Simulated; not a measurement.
# P4Cu4Th2, PBE: a self-consistent calculation at fixed positions

Program: an electronic-structure code (development build), plane waves with its own PAW datasets. The cell is strained, with displaced atoms. It was generated, and needn't be a real material.

## Input

Lengths are in Å, energies in eV and positions fractional. Keys for the starting density, mixing and convergence are left out.

```yaml
crystal:
  lattice:
    - [6.144537, 3.546975, 0.004865]
    - [-2.0642, 3.574725, -0.027932]
    - [2.066505, 3.524257, 6.671996]
  atoms:
    - { symbol: P, position: [0.071002, 0.410158, 0.229194] }
    - { symbol: P, position: [0.517409, 0.890659, 0.259937] }
    - { symbol: P, position: [0.467128, 0.093781, 0.713883] }
    - { symbol: P, position: [0.946343, 0.676945, 0.73002] }
    - { symbol: Cu, position: [0.360513, 0.700888, 0.632368] }
    - { symbol: Cu, position: [0.80475, 0.19736, 0.635277] }
    - { symbol: Cu, position: [0.144189, 0.807772, 0.409703] }
    - { symbol: Cu, position: [0.648441, 0.276095, 0.377717] }
    - { symbol: Th, position: [0.962741, 0.01539, 0.024645] }
    - { symbol: Th, position: [0.473471, 0.474203, 0.029545] }
kpoints:
  mp_grid: { grid: [3, 5, 3], shift: [0.0, 0.0, 0.0] }
magnetization:
  spin_polarized: false
scf:
  occupations: { method: fermi_dirac }
  lower_state_search: "off"
hamiltonian:
  pseudopotentials: { kind: paw }
  xc: pbe
basis:
  ecutwfc: 420
```

## Result

- Free energy: -55996.4271 eV per cell, -5599.6427 eV per atom (its zero depends on the PAW datasets)
- Energy extrapolated to zero smearing: -55996.4062 eV per cell
- Valence electrons: 120
- k-points at the start of the run: 23
- Spin: not polarised

Electrons near each atom are the smooth valence density's integral over a sphere (radii in Å: P 1.39, Cu 1.40, Th 1.40). The spheres may overlap, only waves up to 11 Å⁻¹ are summed, and the values aren't ionic charges.

| Atom | Electrons |
|---|---|
| P 1 | 4.77 |
| P 2 | 4.84 |
| P 3 | 4.93 |
| P 4 | 4.72 |
| Cu 5 | 18.63 |
| Cu 6 | 18.61 |
| Cu 7 | 18.68 |
| Cu 8 | 18.62 |
| Th 9 | 8.52 |
| Th 10 | 8.63 |

Long-wave Fourier components of the smooth valence density, as its integral over the cell times exp(-iG·r), in electrons:

| h k l | d, Å | Re | Im |
|---|---|---|---|
| 0 0 1 | 6.683 | -34.6 | 1.45 |
| 1 0 1 | 6.270 | 1.26 | -1.79 |
| 1 0 0 | 6.263 | -5.66 | 3.14 |
| 0 1 0 | 3.959 | 4.35 | -1.03 |
| 0 1 1 | 3.929 | -7.74 | -2.83 |
| 1 0 2 | 3.775 | 5.26 | -0.65 |
| 1 0 -1 | 3.771 | 3.80 | 1.69 |
| 1 -1 0 | 3.568 | -34.5 | -0.28 |
| 1 1 1 | 3.568 | -24.0 | 0.67 |
| 2 0 1 | 3.547 | -16.7 | 2.56 |
| 0 0 2 | 3.341 | 3.77 | -6.38 |
| 1 -1 1 | 3.164 | 11.5 | 2.12 |
| 1 1 0 | 3.162 | 57.1 | 8.31 |
| 2 0 2 | 3.135 | 53.3 | -3.42 |

This state isn't known to be the ground state.
